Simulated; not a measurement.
# Br8Be2, a composed functional: a self-consistent calculation at fixed positions

Program: an electronic-structure code (development build), plane waves with its own PAW datasets. The cell is a known structure type with other elements put in, then strained and with its atoms displaced. It was generated, and needn't be a real material.

## Input

Lengths are in Å, energies in eV and positions fractional. Keys for the starting density, mixing and convergence are left out.

```yaml
crystal:
  lattice:
    - [-4.379048, 4.271287, 3.984469]
    - [4.224683, -4.25032, 3.790032]
    - [4.129455, 4.000726, -3.961217]
  atoms:
    - { symbol: Br, position: [0.365361, 0.81081, 0.54574] }
    - { symbol: Br, position: [0.808397, 0.755203, 0.449059] }
    - { symbol: Br, position: [0.739683, 0.793034, 0.919607] }
    - { symbol: Br, position: [0.810764, 0.362436, 0.052989] }
    - { symbol: Br, position: [0.627936, 0.225744, 0.44035] }
    - { symbol: Br, position: [0.17862, 0.640099, 0.938482] }
    - { symbol: Br, position: [0.267677, 0.208811, 0.080235] }
    - { symbol: Br, position: [0.215401, 0.262945, 0.568668] }
    - { symbol: Be, position: [0.121541, 0.88462, 0.264204] }
    - { symbol: Be, position: [0.876527, 0.152033, 0.756146] }
kpoints:
  mp_grid: { grid: [3, 3, 3], shift: [0.5, 0.5, 0.5] }
magnetization:
  spin_polarized: false
scf:
  occupations: { method: fermi_dirac, width: 0.1089 }
  lower_state_search: "off"
hamiltonian:
  pseudopotentials: { kind: paw }
  xc: { exchange: r2scan, correlation: pbe }
basis:
  ecutwfc: 500
```

## Result

- Free energy: -22525.1707 eV per cell, -2252.5171 eV per atom (its zero depends on the PAW datasets)
- Energy extrapolated to zero smearing: -22524.9222 eV per cell
- Valence electrons: 60
- k-points at the start of the run: 14
- Spin: not polarised

Electrons near each atom are the smooth valence density's integral over a sphere (radii in Å: Br 1.40, Be 1.31). The spheres may overlap, only waves up to 11 Å⁻¹ are summed, and the values aren't ionic charges.

| Atom | Electrons |
|---|---|
| Br 1 | 5.95 |
| Br 2 | 5.91 |
| Br 3 | 5.92 |
| Br 4 | 5.95 |
| Br 5 | 5.92 |
| Br 6 | 5.93 |
| Br 7 | 5.92 |
| Br 8 | 5.93 |
| Be 9 | 1.08 |
| Be 10 | 1.02 |

Long-wave Fourier components of the smooth valence density, as its integral over the cell times exp(-iG·r), in electrons:

| h k l | d, Å | Re | Im |
|---|---|---|---|
| 1 -1 0 | 6.052 | 0.44 | -2.17 |
| 1 0 -1 | 5.801 | 4.26 | 0.10 |
| 0 0 1 | 5.700 | -0.72 | 0.39 |
| 1 0 0 | 5.670 | 0.82 | -0.24 |
| 0 1 -1 | 5.649 | -0.85 | 0.07 |
| 0 1 0 | 5.574 | -0.04 | -0.41 |
| 1 -1 -1 | 4.169 | 4.64 | 0.60 |
| 1 -1 1 | 4.130 | -6.76 | 0.95 |
| 1 1 -1 | 3.885 | -0.25 | 0.62 |
| 2 -1 -1 | 3.478 | -8.69 | -0.23 |
| 2 -1 0 | 3.438 | 5.88 | 0.60 |
| 1 -2 1 | 3.380 | 5.98 | -0.87 |
| 1 -2 0 | 3.373 | 8.06 | 0.26 |
| 1 0 -2 | 3.336 | 7.91 | 0.04 |

This state isn't known to be the ground state.
